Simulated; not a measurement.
# NiMo2Si2, HSE06: a self-consistent calculation at fixed positions

Program: an electronic-structure code (development build), plane waves with its own PAW datasets. The cell is a known structure type with other elements put in, then strained and with its atoms displaced. It was generated, and needn't be a real material.

## Input

Lengths are in Å, energies in eV and positions fractional. Keys for the starting density, mixing and convergence are left out.

```yaml
crystal:
  lattice:
    - [-0.023344, 0.0186, 3.434347]
    - [3.725583, -2.251474, 1.677916]
    - [3.946624, 2.558665, -1.729817]
  atoms:
    - { symbol: Ni, position: [0.971393, 0.014864, 0.004636], spin: 2.0 }
    - { symbol: Mo, position: [0.545429, 0.657625, 0.707681], spin: -2.0 }
    - { symbol: Mo, position: [0.4945, 0.305757, 0.333112], spin: 2.0 }
    - { symbol: Si, position: [0.761866, 0.719784, 0.327614] }
    - { symbol: Si, position: [0.174257, 0.292688, 0.648079] }
kpoints:
  mp_grid: { grid: [6, 5, 4], shift: [0, 0, 0] }
magnetization:
  spin_polarized: true
scf:
  occupations: { method: fermi_dirac, width: 0.019 }
hamiltonian:
  pseudopotentials: { kind: paw }
  xc: hse06
basis:
  ecutwfc: 420
```

## Result

- Free energy: -17023.7200 eV per cell, -3404.7440 eV per atom (its zero depends on the PAW datasets)
- Energy extrapolated to zero smearing: -17023.7192 eV per cell
- Valence electrons: 54
- k-points at the start of the run: 62
- Spin: collinear
- Total spin moment of the cell: about 0.1 μB

Electrons near each atom are the smooth valence density's integral over a sphere (radii in Å: Ni 1.38, Mo 1.40, Si 1.40). The spheres may overlap, only waves up to 11 Å⁻¹ are summed, and the values aren't ionic charges. The spin moments are the program's own, from other spheres that don't overlap.

| Atom | Electrons | Spin moment, μB |
|---|---|---|
| Ni 1 | 18.27 | 0.02 |
| Mo 2 | 12.99 | 0.02 |
| Mo 3 | 13.11 | 0.01 |
| Si 4 | 4.89 | 0.00 |
| Si 5 | 5.14 | 0.00 |

Long-wave Fourier components of the smooth valence density, as its integral over the cell times exp(-iG·r), in electrons:

| h k l | d, Å | Re | Im |
|---|---|---|---|
| 0 0 1 | 4.234 | 5.35 | 0.37 |
| 0 1 0 | 3.935 | 5.48 | -2.43 |
| 0 1 1 | 3.826 | 6.10 | -1.53 |
| 1 0 -1 | 3.150 | 19.9 | 2.58 |
| 1 1 0 | 3.116 | 16.3 | 0.75 |
| 1 0 0 | 2.812 | -0.41 | 4.29 |
| 1 1 -1 | 2.781 | 0.14 | -0.02 |
| 0 1 -1 | 2.408 | 22.9 | 2.14 |
| 0 1 2 | 2.334 | 21.6 | -3.37 |
| 1 0 -2 | 2.314 | 18.3 | 3.65 |
| 1 1 1 | 2.305 | 20.5 | -0.35 |
| 1 -1 -1 | 2.228 | 16.2 | 2.83 |
| 1 2 0 | 2.190 | 18.6 | 0.72 |
| 0 2 1 | 2.182 | 20.6 | -1.45 |

This state isn't known to be the ground state.
